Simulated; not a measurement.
# Fe4As4, a composed functional: a self-consistent calculation at fixed positions

Program: an electronic-structure code (development build), plane waves with its own PAW datasets. The cell matches entry 1011285 of the Crystallography Open Database, at 1.019 times its volume per atom.

## Input

Lengths are in Å, energies in eV and positions fractional. Keys for the starting density, mixing and convergence are left out.

```yaml
crystal:
  lattice:
    - [6.053707, 0.0, 0.0]
    - [0.0, 5.462021, 0.0]
    - [0.0, 0.0, 3.387097]
  atoms:
    - { symbol: Fe, position: [0.19, 0.01, 0.25] }
    - { symbol: Fe, position: [0.81, 0.99, 0.75] }
    - { symbol: Fe, position: [0.69, 0.49, 0.75] }
    - { symbol: Fe, position: [0.31, 0.51, 0.25] }
    - { symbol: As, position: [0.58, 0.2, 0.25] }
    - { symbol: As, position: [0.42, 0.8, 0.75] }
    - { symbol: As, position: [0.08, 0.3, 0.75] }
    - { symbol: As, position: [0.92, 0.7, 0.25] }
kpoints:
  mp_grid: { grid: [3, 4, 5], shift: [0.0, 0.0, 0.0] }
magnetization:
  spin_polarized: false
scf:
  occupations: { method: gaussian, width: 0.1117 }
  lower_state_search: "off"
hamiltonian:
  pseudopotentials: { kind: paw }
  xc: { exchange: r2scan, correlation: pbe }
basis:
  ecutwfc: 500
```

## Result

- Free energy: -37396.5198 eV per cell, -4674.5650 eV per atom (its zero depends on the PAW datasets)
- Energy extrapolated to zero smearing: -37396.4879 eV per cell
- Valence electrons: 124
- k-points at the start of the run: 18
- Spin: not polarised

Electrons near each atom are the smooth valence density's integral over a sphere (radii in Å: Fe 1.40, As 1.40). The spheres may overlap, only waves up to 11 Å⁻¹ are summed, and the values aren't ionic charges.

| Atom | Electrons |
|---|---|
| Fe 1 | 16.02 |
| Fe 2 | 16.02 |
| Fe 3 | 16.02 |
| Fe 4 | 16.02 |
| As 5 | 14.39 |
| As 6 | 14.39 |
| As 7 | 14.39 |
| As 8 | 14.39 |

Long-wave Fourier components of the smooth valence density, as its integral over the cell times exp(-iG·r), in electrons:

| h k l | d, Å | Re | Im |
|---|---|---|---|
| 1 1 0 | 4.055 | 6.63 | 0.00 |
| 1 -1 0 | 4.055 | 6.63 | 0.00 |
| 2 0 0 | 3.027 | -12.0 | 0.00 |
| 1 0 1 | 2.956 | -23.2 | 0.00 |
| 1 0 -1 | 2.956 | 23.2 | 0.00 |
| 0 2 0 | 2.731 | 12.5 | 0.00 |
| 2 1 0 | 2.647 | -31.3 | 0.00 |
| 2 -1 0 | 2.647 | 31.3 | 0.00 |
| 1 1 1 | 2.600 | 29.2 | 0.00 |
| 1 1 -1 | 2.600 | -29.2 | 0.00 |
| 1 -1 1 | 2.600 | -29.2 | 0.00 |
| 1 -1 -1 | 2.600 | 29.2 | 0.00 |
| 1 2 0 | 2.489 | 5.19 | 0.00 |
| 1 -2 0 | 2.489 | -5.19 | 0.00 |

This state isn't known to be the ground state.
